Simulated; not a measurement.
# SrCoO2, RPBE with spin-orbit coupling: a self-consistent calculation at fixed positions

Program: an electronic-structure code (development build), plane waves with its own PAW datasets. The cell is a known structure type with other elements put in, at an estimated volume. It was generated, and needn't be a real material.

## Input

Lengths are in Å, energies in eV and positions fractional. Keys for the starting density, mixing and convergence are left out.

```yaml
crystal:
  lattice:
    - [3.93859, 0.0, 0.0]
    - [0.0, 3.93859, 0.0]
    - [0.0, 0.0, 3.429119]
  atoms:
    - { symbol: Sr, position: [0.5, 0.5, 0.5] }
    - { symbol: Co, position: [0.0, 0.0, 0.0], spin: 3, spin_axis: [1.0, 0.0, 0.0] }
    - { symbol: O, position: [0.5, 0.0, 0.0] }
    - { symbol: O, position: [0.0, 0.5, 0.0] }
kpoints:
  mp_grid: { grid: [5, 5, 5], shift: [0.5, 0.5, 0.5] }
magnetization:
  noncollinear: true
  spin_orbit: true
scf:
  occupations: { method: methfessel_paxton, width: 0.0331 }
hamiltonian:
  pseudopotentials: { kind: paw_fr }
  xc: rpbe
basis:
  ecutwfc: 420
```

## Result

- Free energy: -9823.2719 eV per cell, -2455.8180 eV per atom (its zero depends on the PAW datasets)
- Energy extrapolated to zero smearing: -9823.2718 eV per cell
- Valence electrons: 39
- k-points at the start of the run: 27
- Spin: spinor wavefunctions
- Total spin moment of the cell: about (2.3, 0.0, 0.0) μB

Electrons near each atom are the smooth valence density's integral over a sphere (radii in Å: Sr 1.40, Co 1.39, O 0.95). The spheres may overlap, only waves up to 11 Å⁻¹ are summed, and the values aren't ionic charges. The spin moments are the program's own, under a smooth weight round each atom that overlaps its neighbours', so an atom can show some of a neighbour's spin and they needn't add up to the total.

| Atom | Electrons | Spin moment (x, y, z), μB |
|---|---|---|
| Sr 1 | 8.15 | 0.00, 0.00, 0.00 |
| Co 2 | 16.89 | 1.95, 0.00, 0.00 |
| O 3 | 5.67 | 0.30, 0.00, 0.00 |
| O 4 | 5.67 | 0.30, 0.00, 0.00 |

Long-wave Fourier components of the smooth valence density, as its integral over the cell times exp(-iG·r), in electrons:

| h k l | d, Å | Re | Im |
|---|---|---|---|
| 0 1 0 | 3.939 | 7.83 | 0.00 |
| 1 0 0 | 3.939 | 7.83 | 0.00 |
| 0 0 1 | 3.429 | 17.5 | 0.00 |
| 1 1 0 | 2.785 | 7.73 | 0.00 |
| 1 -1 0 | 2.785 | 7.73 | 0.00 |
| 0 1 1 | 2.586 | 15.3 | 0.00 |
| 0 1 -1 | 2.586 | 15.3 | 0.00 |
| 1 0 1 | 2.586 | 15.3 | 0.00 |
| 1 0 -1 | 2.586 | 15.3 | 0.00 |
| 1 1 1 | 2.162 | 0.72 | 0.00 |
| 1 1 -1 | 2.162 | 0.72 | 0.00 |
| 1 -1 1 | 2.162 | 0.72 | 0.00 |
| 1 -1 -1 | 2.162 | 0.72 | 0.00 |
| 0 2 0 | 1.969 | 17.6 | 0.00 |

This state isn't known to be the ground state.
